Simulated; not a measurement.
# Se4Tm2, a composed functional: a self-consistent calculation at fixed positions

Program: an electronic-structure code (development build), plane waves with its own PAW datasets. The cell is a known structure type with other elements put in, then strained and with its atoms displaced. It was generated, and needn't be a real material.

## Input

Lengths are in Å, energies in eV and positions fractional. Keys for the starting density, mixing and convergence are left out.

```yaml
crystal:
  lattice:
    - [4.107579, -0.027737, 0.017339]
    - [-0.027737, 4.055365, -1.6e-05]
    - [0.03646, -3.4e-05, 8.493382]
  atoms:
    - { symbol: Se, position: [0.99967, 0.995474, 0.990588] }
    - { symbol: Se, position: [0.442365, 0.476176, 0.009713] }
    - { symbol: Se, position: [0.462184, 0.047158, 0.609594] }
    - { symbol: Se, position: [0.001052, 0.501068, 0.389879] }
    - { symbol: Tm, position: [0.532718, 0.023782, 0.283432] }
    - { symbol: Tm, position: [0.004667, 0.493648, 0.71275] }
kpoints:
  mp_grid: { grid: [5, 5, 2], shift: [0.0, 0.0, 0.0] }
magnetization:
  spin_polarized: false
scf:
  occupations: { method: fermi_dirac }
  lower_state_search: standard
hamiltonian:
  pseudopotentials: { kind: paw }
  xc: { exchange: r2scan, correlation: pbe }
basis:
  ecutwfc: 500
```

## Result

- Free energy: -47759.1338 eV per cell, -7959.8556 eV per atom (its zero depends on the PAW datasets)
- Energy extrapolated to zero smearing: -47758.8120 eV per cell
- Valence electrons: 110
- k-points at the start of the run: 26
- Spin: not polarised

Electrons near each atom are the smooth valence density's integral over a sphere (radii in Å: Se 1.40, Tm 1.40). The spheres may overlap, only waves up to 11 Å⁻¹ are summed, and the values aren't ionic charges.

| Atom | Electrons |
|---|---|
| Se 1 | 14.92 |
| Se 2 | 14.91 |
| Se 3 | 15.15 |
| Se 4 | 15.16 |
| Tm 5 | 20.70 |
| Tm 6 | 20.72 |

Long-wave Fourier components of the smooth valence density, as its integral over the cell times exp(-iG·r), in electrons:

| h k l | d, Å | Re | Im |
|---|---|---|---|
| 0 0 1 | 8.493 | -2.79 | -0.18 |
| 0 0 2 | 4.247 | -2.65 | -0.83 |
| 1 0 0 | 4.107 | 1.56 | -4.42 |
| 0 1 0 | 4.055 | -0.62 | -8.66 |
| 1 0 1 | 3.710 | 5.61 | 17.0 |
| 1 0 -1 | 3.685 | -5.48 | -22.1 |
| 0 1 1 | 3.659 | 1.32 | -14.9 |
| 0 1 -1 | 3.659 | 0.61 | 18.8 |
| 1 0 2 | 2.965 | -3.72 | 3.51 |
| 1 0 -2 | 2.940 | 5.10 | -16.8 |
| 0 1 2 | 2.933 | -2.83 | -4.05 |
| 0 1 -2 | 2.933 | 2.68 | 5.74 |
| 1 -1 0 | 2.905 | -29.7 | -1.55 |
| 1 1 0 | 2.866 | -31.1 | 11.5 |

This state isn't known to be the ground state.
